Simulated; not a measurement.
# In8Ni2La2, PBE: a self-consistent calculation at fixed positions

Program: an electronic-structure code (development build), plane waves with its own PAW datasets. The cell is strained, with displaced atoms. It was generated, and needn't be a real material.

## Input

Lengths are in Å, energies in eV and positions fractional. Keys for the starting density, mixing and convergence are left out.

```yaml
crystal:
  lattice:
    - [4.389491, 0.066639, 0.024484]
    - [2.069147, -8.678549, -0.177789]
    - [-0.039447, -0.16244, -7.085064]
  atoms:
    - { symbol: In, position: [0.465604, 0.970526, 0.985123] }
    - { symbol: In, position: [0.519856, 0.996369, 0.514629] }
    - { symbol: Ni, position: [0.81985, 0.453924, 0.754895] }
    - { symbol: Ni, position: [0.204275, 0.528939, 0.251494] }
    - { symbol: In, position: [0.280091, 0.371441, 0.938199] }
    - { symbol: In, position: [0.721854, 0.627809, 0.459595] }
    - { symbol: In, position: [0.701684, 0.626436, 0.038354] }
    - { symbol: In, position: [0.363044, 0.366922, 0.566039] }
    - { symbol: La, position: [0.131942, 0.765612, 0.758934] }
    - { symbol: La, position: [0.910211, 0.242062, 0.252534] }
    - { symbol: In, position: [0.950476, 0.142493, 0.735697] }
    - { symbol: In, position: [0.112895, 0.845486, 0.256642] }
kpoints:
  mp_grid: { grid: [4, 2, 3], shift: [0.5, 0.5, 0.0] }
magnetization:
  spin_polarized: false
scf:
  occupations: { method: fermi_dirac }
  lower_state_search: "off"
hamiltonian:
  pseudopotentials: { kind: paw }
  xc: pbe
basis:
  ecutwfc: 420
```

## Result

- Free energy: -68965.7415 eV per cell, -5747.1451 eV per atom (its zero depends on the PAW datasets)
- Energy extrapolated to zero smearing: -68965.6583 eV per cell
- Valence electrons: 162
- k-points at the start of the run: 12
- Spin: not polarised

Electrons near each atom are the smooth valence density's integral over a sphere (radii in Å: In 1.40, Ni 1.38, La 1.40). The spheres may overlap, only waves up to 11 Å⁻¹ are summed, and the values aren't ionic charges.

| Atom | Electrons |
|---|---|
| In 1 | 11.52 |
| In 2 | 11.48 |
| Ni 3 | 17.82 |
| Ni 4 | 17.61 |
| In 5 | 11.71 |
| In 6 | 11.60 |
| In 7 | 11.63 |
| In 8 | 11.66 |
| La 9 | 8.29 |
| La 10 | 8.21 |
| In 11 | 11.54 |
| In 12 | 11.50 |

Long-wave Fourier components of the smooth valence density, as its integral over the cell times exp(-iG·r), in electrons:

| h k l | d, Å | Re | Im |
|---|---|---|---|
| 0 1 0 | 8.702 | -27.3 | 0.81 |
| 0 0 1 | 7.080 | -0.64 | 5.49 |
| 0 1 1 | 5.615 | 17.4 | 3.98 |
| 0 1 -1 | 5.376 | -20.8 | 1.20 |
| 0 2 0 | 4.351 | 26.2 | 7.18 |
| 1 0 0 | 4.285 | 5.49 | -4.45 |
| 1 1 0 | 4.226 | -13.4 | -5.76 |
| 0 2 1 | 3.783 | -9.45 | 4.86 |
| 1 0 -1 | 3.700 | 21.2 | -4.22 |
| 0 2 -1 | 3.636 | 10.0 | 2.58 |
| 1 0 1 | 3.632 | -17.1 | -5.45 |
| 1 1 1 | 3.630 | 16.5 | -8.55 |
| 1 1 -1 | 3.627 | -22.4 | -4.04 |
| 1 -1 0 | 3.550 | -6.59 | -0.62 |

This state isn't known to be the ground state.
